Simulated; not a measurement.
# Al2HgSe4, a composed functional: a self-consistent calculation at fixed positions

Program: an electronic-structure code (development build), plane waves with its own PAW datasets. The cell is a known structure type with other elements put in, at an estimated volume, with no exact symmetry. It was generated, and needn't be a real material.

## Input

Lengths are in Å, energies in eV and positions fractional. Keys for the starting density, mixing and convergence are left out.

```yaml
crystal:
  lattice:
    - [0.05304795, 5.5465629, 0.11494644]
    - [5.55798778, 0.05304795, -0.00952254]
    - [2.81447613, 2.69166539, -5.2144381]
  atoms:
    - { symbol: Al, position: [0.754347, 0.253798, 0.493099] }
    - { symbol: Hg, position: [0.002067, 0.000103, 0.004646] }
    - { symbol: Se, position: [0.40335, 0.413529, 0.72367] }
    - { symbol: Se, position: [0.582326, 0.124274, 0.277957] }
    - { symbol: Se, position: [0.86762, 0.866856, 0.721551] }
    - { symbol: Se, position: [0.133703, 0.605061, 0.276205] }
    - { symbol: Al, position: [0.506431, 0.494357, 0.990021] }
kpoints:
  mp_grid: { grid: [4, 4, 4], shift: [0.5, 0.5, 0.0] }
magnetization:
  spin_polarized: false
scf:
  occupations: { method: fermi_dirac }
  lower_state_search: "off"
hamiltonian:
  pseudopotentials: { kind: paw }
  xc:
    exchange: { pbe: { weight: 1.0, kappa: 0.558, mu: 0.1878 } }
    correlation: lda
basis:
  ecutwfc: 420
```

## Result

- Free energy: -36887.8979 eV per cell, -5269.6997 eV per atom (its zero depends on the PAW datasets)
- Energy extrapolated to zero smearing: -36887.8979 eV per cell
- Valence electrons: 90
- k-points at the start of the run: 32
- Spin: not polarised

Electrons near each atom are the smooth valence density's integral over a sphere (radii in Å: Al 1.40, Hg 1.40, Se 1.40). The spheres may overlap, only waves up to 11 Å⁻¹ are summed, and the values aren't ionic charges.

| Atom | Electrons |
|---|---|
| Al 1 | 2.52 |
| Hg 2 | 18.75 |
| Se 3 | 15.30 |
| Se 4 | 15.31 |
| Se 5 | 15.29 |
| Se 6 | 15.26 |
| Al 7 | 2.55 |

Long-wave Fourier components of the smooth valence density, as its integral over the cell times exp(-iG·r), in electrons:

| h k l | d, Å | Re | Im |
|---|---|---|---|
| 0 0 1 | 5.264 | 7.33 | -0.45 |
| 1 0 0 | 4.990 | 10.2 | 0.27 |
| 0 1 1 | 4.923 | 11.0 | -0.91 |
| 0 1 0 | 4.906 | 11.3 | 0.27 |
| 1 0 1 | 4.823 | 10.0 | -1.54 |
| 1 1 1 | 3.962 | 15.7 | -0.79 |
| 1 -1 0 | 3.887 | 15.4 | -0.55 |
| 1 1 0 | 3.207 | 14.1 | 44.0 |
| 1 -1 -1 | 3.175 | 15.8 | -44.0 |
| 1 1 2 | 3.126 | 14.2 | -44.2 |
| 1 -1 1 | 3.080 | 12.2 | 42.9 |
| 1 0 -1 | 3.022 | 17.2 | -0.70 |
| 0 1 2 | 2.973 | 16.3 | -2.18 |
| 0 1 -1 | 2.962 | 15.6 | 1.56 |

This state isn't known to be the ground state.
